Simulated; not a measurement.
# Ga5UNi, r2SCAN +U: a self-consistent calculation at fixed positions

Program: an electronic-structure code (development build), plane waves with its own PAW datasets. The cell matches entry 1527880 of the Crystallography Open Database, at 1.039 times its volume per atom.

## Input

Lengths are in Å, energies in eV and positions fractional. Keys for the starting density, mixing and convergence are left out.

```yaml
crystal:
  lattice:
    - [4.28492784, 0.0, 0.0]
    - [0.0, 4.28492784, 0.0]
    - [0.0, 0.0, 6.86034062]
  atoms:
    - { symbol: Ga, position: [0.0, 0.5, 0.3129] }
    - { symbol: Ga, position: [0.5, 0.0, 0.3129] }
    - { symbol: Ga, position: [0.0, 0.5, 0.6871] }
    - { symbol: Ga, position: [0.5, 0.0, 0.6871] }
    - { symbol: Ga, position: [0.5, 0.5, 0.0] }
    - { symbol: U, position: [0.0, 0.0, 0.0] }
    - { symbol: Ni, position: [0.0, 0.0, 0.5] }
  symmetry: { detect: false, time_reversal: true }
kpoints:
  mp_grid: { grid: [4, 4, 3], shift: [0.5, 0.5, 0.5] }
magnetization:
  spin_polarized: true
scf:
  occupations: { method: fermi_dirac }
  lower_state_search: "off"
hamiltonian:
  pseudopotentials: { kind: paw }
  xc: r2scan
  hubbard:
    projectors: all-electron-ortho-atomic
    sites:
      - { species: Ni, l: d, u: 5.54, j: 0.98 }
      - { species: U, l: f, u: 5.52, j: 0.96 }
basis:
  ecutwfc: 500
```

## Result

- Free energy: -38896.0744 eV per cell, -5556.5821 eV per atom (its zero depends on the PAW datasets)
- Energy extrapolated to zero smearing: -38896.0160 eV per cell
- Valence electrons: 97
- k-points at the start of the run: 24
- Spin: collinear
- Total spin moment of the cell: about 2.9 μB

Electrons near each atom are the smooth valence density's integral over a sphere (radii in Å: Ga 1.40, U 1.40, Ni 1.38). The spheres may overlap, only waves up to 11 Å⁻¹ are summed, and the values aren't ionic charges. The spin moments are the program's own, from other spheres that don't overlap.

| Atom | Electrons | Spin moment, μB |
|---|---|---|
| Ga 1 | 12.10 | -0.01 |
| Ga 2 | 12.10 | -0.01 |
| Ga 3 | 12.10 | -0.01 |
| Ga 4 | 12.10 | -0.01 |
| Ga 5 | 12.02 | 0.00 |
| U 6 | 11.05 | 2.70 |
| Ni 7 | 18.05 | 0.01 |

Long-wave Fourier components of the smooth valence density, as the integral over the cell of the density times exp(-iG·r), in electrons:

| h k l | d, Å | Re | Im |
|---|---|---|---|
| 0 0 1 | 6.860 | -11.9 | 0.00 |
| 0 1 0 | 4.285 | 13.7 | 0.00 |
| 1 0 0 | 4.285 | 13.7 | 0.00 |
| 0 1 1 | 3.634 | -17.7 | 0.00 |
| 0 1 -1 | 3.634 | -17.7 | 0.00 |
| 1 0 1 | 3.634 | -17.6 | 0.00 |
| 1 0 -1 | 3.634 | -17.6 | 0.00 |
| 0 0 2 | 3.430 | 3.72 | 0.00 |
| 1 1 0 | 3.030 | -8.03 | 0.00 |
| 1 -1 0 | 3.030 | -8.03 | 0.00 |
| 1 1 1 | 2.772 | 13.7 | 0.00 |
| 1 1 -1 | 2.772 | 13.7 | 0.00 |
| 1 -1 1 | 2.772 | 13.7 | 0.00 |
| 1 -1 -1 | 2.772 | 13.7 | 0.00 |

This state isn't known to be the ground state. An open f shell has many self-consistent states, and a run often ends in a higher one.
